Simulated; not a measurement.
# Ag2Se2K2, PBE with spin-orbit coupling: a self-consistent calculation at fixed positions

Program: an electronic-structure code (development build), plane waves with its own PAW datasets. The cell is strained, with displaced atoms. It was generated, and needn't be a real material.

## Input

Lengths are in Å, energies in eV and positions fractional. Keys for the starting density, mixing and convergence are left out.

```yaml
crystal:
  lattice:
    - [4.587981, 0.003464, -0.008351]
    - [0.003464, 4.575281, -0.006266]
    - [-0.014024, -0.010523, 7.699102]
  atoms:
    - { symbol: Ag, position: [0.964311, 0.029887, 0.015787] }
    - { symbol: Ag, position: [0.556691, 0.480183, 0.032158] }
    - { symbol: Se, position: [0.044968, 0.4911, 0.214629] }
    - { symbol: Se, position: [0.384819, 0.024862, 0.78694] }
    - { symbol: K, position: [0.06742, 0.484292, 0.614515] }
    - { symbol: K, position: [0.527605, 0.984838, 0.311571] }
kpoints:
  mp_grid: { grid: [4, 4, 3], shift: [0.5, 0.0, 0.5] }
magnetization:
  noncollinear: true
  spin_orbit: true
scf:
  occupations: { method: fermi_dirac }
hamiltonian:
  pseudopotentials: { kind: paw_fr }
  xc: pbe
basis:
  ecutwfc: 420
```

## Result

- Free energy: -29203.0216 eV per cell, -4867.1703 eV per atom (its zero depends on the PAW datasets)
- Energy extrapolated to zero smearing: -29203.0212 eV per cell
- Valence electrons: 88
- k-points at the start of the run: 24
- Spin: spinor wavefunctions, with every site's spin moment under 0.01 μB

Electrons near each atom are the smooth valence density's integral over a sphere (radii in Å: Ag 1.40, Se 1.40, K 1.40). The spheres may overlap, only waves up to 11 Å⁻¹ are summed, and the values aren't ionic charges.

| Atom | Electrons |
|---|---|
| Ag 1 | 18.05 |
| Ag 2 | 18.00 |
| Se 3 | 15.07 |
| Se 4 | 14.97 |
| K 5 | 7.89 |
| K 6 | 7.89 |

Long-wave Fourier components of the smooth valence density, as the integral over the cell of the density times exp(-iG·r), in electrons:

| h k l | d, Å | Re | Im |
|---|---|---|---|
| 0 0 1 | 7.699 | 32.9 | -7.40 |
| 1 0 0 | 4.588 | 2.94 | -5.31 |
| 0 1 0 | 4.575 | -0.25 | -7.77 |
| 1 0 -1 | 3.947 | -9.51 | 17.7 |
| 0 1 -1 | 3.938 | 0.97 | -21.3 |
| 1 0 1 | 3.935 | 8.07 | -3.30 |
| 0 1 1 | 3.929 | 4.03 | 11.4 |
| 0 0 2 | 3.849 | 1.50 | -10.2 |
| 1 1 0 | 3.242 | -5.07 | -4.01 |
| 1 -1 0 | 3.237 | -3.99 | -1.72 |
| 1 1 -1 | 2.993 | 18.9 | -3.72 |
| 1 -1 -1 | 2.985 | 13.2 | -5.67 |
| 1 -1 1 | 2.983 | 34.3 | -2.69 |
| 1 1 1 | 2.983 | 32.5 | -5.33 |

This state isn't known to be the ground state.
